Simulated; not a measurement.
# Si12Ce4Ge, PBE: a self-consistent calculation at fixed positions

Program: an electronic-structure code (development build), plane waves with its own PAW datasets. The cell is a crystal's, with a point defect. It was generated, and needn't be a real material.

## Input

Lengths are in Å, energies in eV and positions fractional. Keys for the starting density, mixing and convergence are left out.

```yaml
crystal:
  lattice:
    - [4.17392, -0.062494, -4.36041]
    - [0.077577, 8.52723, 0.202566]
    - [4.384095, 0.140072, 4.570585]
  atoms:
    - { symbol: Si, position: [0.242209, 0.241136, 0.749258] }
    - { symbol: Si, position: [0.264029, 0.754939, 0.752773] }
    - { symbol: Si, position: [0.766101, 0.249435, 0.247626] }
    - { symbol: Si, position: [0.755223, 0.750589, 0.248067] }
    - { symbol: Si, position: [0.990181, 0.002525, 0.492215] }
    - { symbol: Si, position: [0.003774, 0.502093, 0.504014] }
    - { symbol: Si, position: [0.512901, 0.992068, 0.995319] }
    - { symbol: Si, position: [0.508456, 0.490685, 0.993331] }
    - { symbol: Si, position: [0.248295, 0.250371, 0.248353] }
    - { symbol: Si, position: [0.248474, 0.747871, 0.251339] }
    - { symbol: Si, position: [0.755563, 0.249188, 0.744185] }
    - { symbol: Si, position: [0.740154, 0.747267, 0.754642] }
    - { symbol: Ce, position: [0.004741, 0.999029, 0.999172] }
    - { symbol: Ce, position: [0.013841, 0.494616, 0.001042] }
    - { symbol: Ce, position: [0.491062, 0.003285, 0.497562] }
    - { symbol: Ce, position: [0.502974, 0.490596, 0.496621] }
    - { symbol: Ge, position: [0.551576, 0.723325, 0.960815] }
kpoints:
  mp_grid: { grid: [3, 2, 3], shift: [0.5, 0.5, 0.0] }
magnetization:
  spin_polarized: false
scf:
  occupations: { method: fermi_dirac }
  lower_state_search: "off"
hamiltonian:
  pseudopotentials: { kind: paw }
  xc: pbe
basis:
  ecutwfc: 420
```

## Result

- Free energy: -38222.6909 eV per cell, -2248.3936 eV per atom (its zero depends on the PAW datasets)
- Energy extrapolated to zero smearing: -38222.4098 eV per cell
- Valence electrons: 110
- k-points at the start of the run: 9
- Spin: not polarised

Electrons near each atom are the smooth valence density's integral over a sphere (radii in Å: Si 1.40, Ce 1.40, Ge 1.40). The spheres may overlap, only waves up to 11 Å⁻¹ are summed, and the values aren't ionic charges.

| Atom | Electrons |
|---|---|
| Si 1 | 3.07 |
| Si 2 | 3.43 |
| Si 3 | 3.06 |
| Si 4 | 3.40 |
| Si 5 | 3.05 |
| Si 6 | 3.03 |
| Si 7 | 3.26 |
| Si 8 | 3.67 |
| Si 9 | 3.12 |
| Si 10 | 3.16 |
| Si 11 | 3.08 |
| Si 12 | 4.30 |
| Ce 13 | 9.46 |
| Ce 14 | 9.45 |
| Ce 15 | 9.45 |
| Ce 16 | 9.44 |
| Ge 17 | 14.69 |

Long-wave Fourier components of the smooth valence density, as its integral over the cell times exp(-iG·r), in electrons:

| h k l | d, Å | Re | Im |
|---|---|---|---|
| 0 1 0 | 8.520 | -1.95 | 11.8 |
| 0 0 1 | 6.323 | 12.4 | 2.87 |
| 1 0 0 | 6.030 | -11.6 | 3.05 |
| 0 1 1 | 5.189 | -4.93 | 11.8 |
| 0 1 -1 | 4.972 | 0.97 | 12.4 |
| 1 -1 0 | 4.967 | 5.77 | 10.8 |
| 1 1 0 | 4.878 | -1.88 | -12.1 |
| 1 0 -1 | 4.458 | 11.6 | 6.34 |
| 1 0 1 | 4.275 | 9.07 | 0.10 |
| 0 2 0 | 4.260 | 9.58 | -2.51 |
| 1 -1 -1 | 4.026 | 7.81 | 9.91 |
| 1 1 -1 | 3.878 | -4.94 | -10.0 |
| 1 1 1 | 3.846 | 1.45 | -11.0 |
| 1 -1 1 | 3.796 | 2.77 | 12.0 |

This state isn't known to be the ground state.
